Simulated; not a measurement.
# Zr2S2Ge2, PBE: a self-consistent calculation at fixed positions

Program: an electronic-structure code (development build), plane waves with its own PAW datasets. The cell is strained, with displaced atoms. It was generated, and needn't be a real material.

## Input

Lengths are in Å, energies in eV and positions fractional. Keys for the starting density, mixing and convergence are left out.

```yaml
crystal:
  lattice:
    - [3.67518, -0.026689, -0.058262]
    - [-0.026689, 3.683082, 0.036036]
    - [-0.128849, 0.079696, 8.112328]
  atoms:
    - { symbol: Zr, position: [0.988461, 0.484544, 0.27997] }
    - { symbol: Zr, position: [0.51871, 0.978625, 0.733479] }
    - { symbol: S, position: [0.982788, 0.499448, 0.624639] }
    - { symbol: S, position: [0.466964, 0.976421, 0.385479] }
    - { symbol: Ge, position: [0.011676, 0.021204, 0.014912] }
    - { symbol: Ge, position: [0.468855, 0.452222, 0.000683] }
kpoints:
  mp_grid: { grid: [5, 5, 3], shift: [0.0, 0.0, 0.0] }
magnetization:
  spin_polarized: false
scf:
  occupations: { method: fermi_dirac }
  lower_state_search: "off"
hamiltonian:
  pseudopotentials: { kind: paw }
  xc: pbe
basis:
  ecutwfc: 420
```

## Result

- Free energy: -18768.2686 eV per cell, -3128.0448 eV per atom (its zero depends on the PAW datasets)
- Energy extrapolated to zero smearing: -18768.2438 eV per cell
- Valence electrons: 64
- k-points at the start of the run: 38
- Spin: not polarised

Electrons near each atom are the smooth valence density's integral over a sphere (radii in Å: Zr 1.40, S 1.32, Ge 1.40). The spheres may overlap, only waves up to 11 Å⁻¹ are summed, and the values aren't ionic charges.

| Atom | Electrons |
|---|---|
| Zr 1 | 9.96 |
| Zr 2 | 9.95 |
| S 3 | 5.41 |
| S 4 | 5.42 |
| Ge 5 | 13.26 |
| Ge 6 | 13.25 |

Long-wave Fourier components of the smooth valence density, as its integral over the cell times exp(-iG·r), in electrons:

| h k l | d, Å | Re | Im |
|---|---|---|---|
| 0 0 1 | 8.108 | 15.3 | -0.91 |
| 0 0 2 | 4.054 | 7.77 | -0.95 |
| 0 1 0 | 3.682 | 0.31 | -3.83 |
| 1 0 0 | 3.674 | 0.27 | -1.83 |
| 1 0 -1 | 3.386 | 0.75 | 7.17 |
| 0 1 1 | 3.377 | -0.59 | 3.16 |
| 0 1 -1 | 3.329 | 2.11 | -12.5 |
| 1 0 1 | 3.307 | -1.39 | -12.3 |
| 1 0 -2 | 2.766 | -0.65 | -0.36 |
| 0 1 2 | 2.752 | -0.02 | -4.21 |
| 0 0 3 | 2.703 | 24.6 | -3.41 |
| 0 1 -2 | 2.700 | 0.47 | -3.84 |
| 1 0 2 | 2.680 | 0.49 | -6.32 |
| 1 -1 0 | 2.619 | 4.05 | 0.64 |

This state isn't known to be the ground state.
